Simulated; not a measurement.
# As2O8Tb2, PBE: a self-consistent calculation at fixed positions

Program: an electronic-structure code (development build), plane waves with its own PAW datasets. The cell is strained, with displaced atoms. It was generated, and needn't be a real material.

## Input

Lengths are in Å, energies in eV and positions fractional. Keys for the starting density, mixing and convergence are left out.

```yaml
crystal:
  lattice:
    - [-3.443147, 3.528458, 3.085105]
    - [3.517943, -3.537226, 3.17885]
    - [3.383162, 3.477241, -3.09494]
  atoms:
    - { symbol: As, position: [0.513498, 0.501665, 0.009648] }
    - { symbol: As, position: [0.257149, 0.742039, 0.485552] }
    - { symbol: O, position: [0.496962, 0.294219, 0.160663] }
    - { symbol: O, position: [0.086956, 0.388482, 0.292406] }
    - { symbol: O, position: [0.134487, 0.310985, 0.78748] }
    - { symbol: O, position: [0.098372, 0.752429, 0.687614] }
    - { symbol: O, position: [0.236971, 0.930653, 0.314473] }
    - { symbol: O, position: [0.685326, 0.497133, 0.814444] }
    - { symbol: O, position: [0.620976, 0.921077, 0.721139] }
    - { symbol: O, position: [0.686298, 0.849113, 0.179781] }
    - { symbol: Tb, position: [0.003852, 0.981368, 0.001461] }
    - { symbol: Tb, position: [0.763074, 0.262091, 0.503501] }
kpoints:
  mp_grid: { grid: [4, 4, 4], shift: [0.0, 0.0, 0.5] }
magnetization:
  spin_polarized: false
scf:
  occupations: { method: fermi_dirac }
  lower_state_search: "off"
hamiltonian:
  pseudopotentials: { kind: paw }
  xc: pbe
basis:
  ecutwfc: 420
```

## Result

- Free energy: -34133.9282 eV per cell, -2844.4940 eV per atom (its zero depends on the PAW datasets)
- Energy extrapolated to zero smearing: -34133.0813 eV per cell
- Valence electrons: 116
- k-points at the start of the run: 32
- Spin: not polarised

Electrons near each atom are the smooth valence density's integral over a sphere (radii in Å: As 1.40, O 0.95, Tb 1.40). The spheres may overlap, only waves up to 11 Å⁻¹ are summed, and the values aren't ionic charges.

| Atom | Electrons |
|---|---|
| As 1 | 16.67 |
| As 2 | 16.61 |
| O 3 | 5.82 |
| O 4 | 5.82 |
| O 5 | 5.72 |
| O 6 | 5.85 |
| O 7 | 5.81 |
| O 8 | 5.85 |
| O 9 | 5.74 |
| O 10 | 5.87 |
| Tb 11 | 17.09 |
| Tb 12 | 16.95 |

Long-wave Fourier components of the smooth valence density, as its integral over the cell times exp(-iG·r), in electrons:

| h k l | d, Å | Re | Im |
|---|---|---|---|
| 1 -1 0 | 4.958 | 0.40 | -1.74 |
| 0 0 1 | 4.873 | 2.05 | -0.64 |
| 0 1 0 | 4.694 | 0.84 | -0.09 |
| 0 1 -1 | 4.675 | 3.52 | 3.75 |
| 1 0 0 | 4.663 | 3.04 | 1.61 |
| 1 0 -1 | 4.582 | 2.01 | 0.31 |
| 1 -1 1 | 3.502 | 51.3 | -4.64 |
| 1 -1 -1 | 3.449 | 52.6 | -3.07 |
| 1 1 -1 | 3.131 | -2.55 | 3.18 |
| 1 -2 1 | 2.825 | -9.56 | -7.30 |
| 1 -2 0 | 2.815 | -1.96 | 2.65 |
| 2 -1 0 | 2.796 | -5.58 | 6.91 |
| 1 0 1 | 2.789 | -8.44 | 7.24 |
| 0 1 1 | 2.782 | -2.45 | -3.55 |

This state isn't known to be the ground state.
